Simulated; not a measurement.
# C2, PBE: a self-consistent calculation at fixed positions

Program: an electronic-structure code (development build), plane waves with its own PAW datasets. The cell is a known structure type with other elements put in, then strained and with its atoms displaced. It was generated, and needn't be a real material.

## Input

Lengths are in Å, energies in eV and positions fractional. Keys for the starting density, mixing and convergence are left out.

```yaml
crystal:
  lattice:
    - [2.197718, 0.040125, -0.020267]
    - [-1.06411, 1.951994, -0.019566]
    - [-0.032435, -0.054885, 3.509124]
  atoms:
    - { symbol: C, position: [0.317677, 0.651563, 0.277204] }
    - { symbol: C, position: [0.678016, 0.343378, 0.755546] }
kpoints:
  mp_grid: { grid: [9, 9, 5], shift: [0.5, 0.5, 0.5] }
magnetization:
  spin_polarized: false
scf:
  occupations: { method: fermi_dirac, width: 0.0238 }
  lower_state_search: "off"
hamiltonian:
  pseudopotentials: { kind: paw }
  xc: pbe
basis:
  ecutwfc: 420
```

## Result

- Free energy: -492.8591 eV per cell, -246.4296 eV per atom (its zero depends on the PAW datasets)
- Energy extrapolated to zero smearing: -492.8582 eV per cell
- Valence electrons: 8
- k-points at the start of the run: 203
- Spin: not polarised

Electrons near each atom are the smooth valence density's integral over a sphere (radii in Å: C 1.06). The spheres may overlap, only waves up to 11 Å⁻¹ are summed, and the values aren't ionic charges.

| Atom | Electrons |
|---|---|
| C 1 | 3.29 |
| C 2 | 3.29 |

Long-wave Fourier components of the smooth valence density, as its integral over the cell times exp(-iG·r), in electrons:

| h k l | d, Å | Re | Im |
|---|---|---|---|
| 0 0 1 | 3.507 | -0.32 | 0.03 |
| 0 1 0 | 1.970 | -1.15 | -0.02 |
| 1 0 0 | 1.948 | -0.84 | -0.01 |
| 1 -1 0 | 1.890 | -0.92 | 0.00 |
| 0 0 2 | 1.754 | -1.39 | 0.29 |
| 0 1 -1 | 1.740 | -1.12 | -0.13 |
| 1 0 -1 | 1.726 | 1.29 | 0.15 |
| 0 1 1 | 1.696 | 1.12 | -0.10 |
| 1 0 1 | 1.681 | -1.10 | 0.10 |
| 1 -1 -1 | 1.665 | -1.01 | -0.10 |
| 1 -1 1 | 1.663 | 1.08 | -0.11 |
| 0 1 -2 | 1.330 | 0.24 | 0.06 |
| 1 0 -2 | 1.324 | 0.14 | 0.03 |
| 0 1 2 | 1.291 | 0.16 | -0.03 |

This state isn't known to be the ground state.
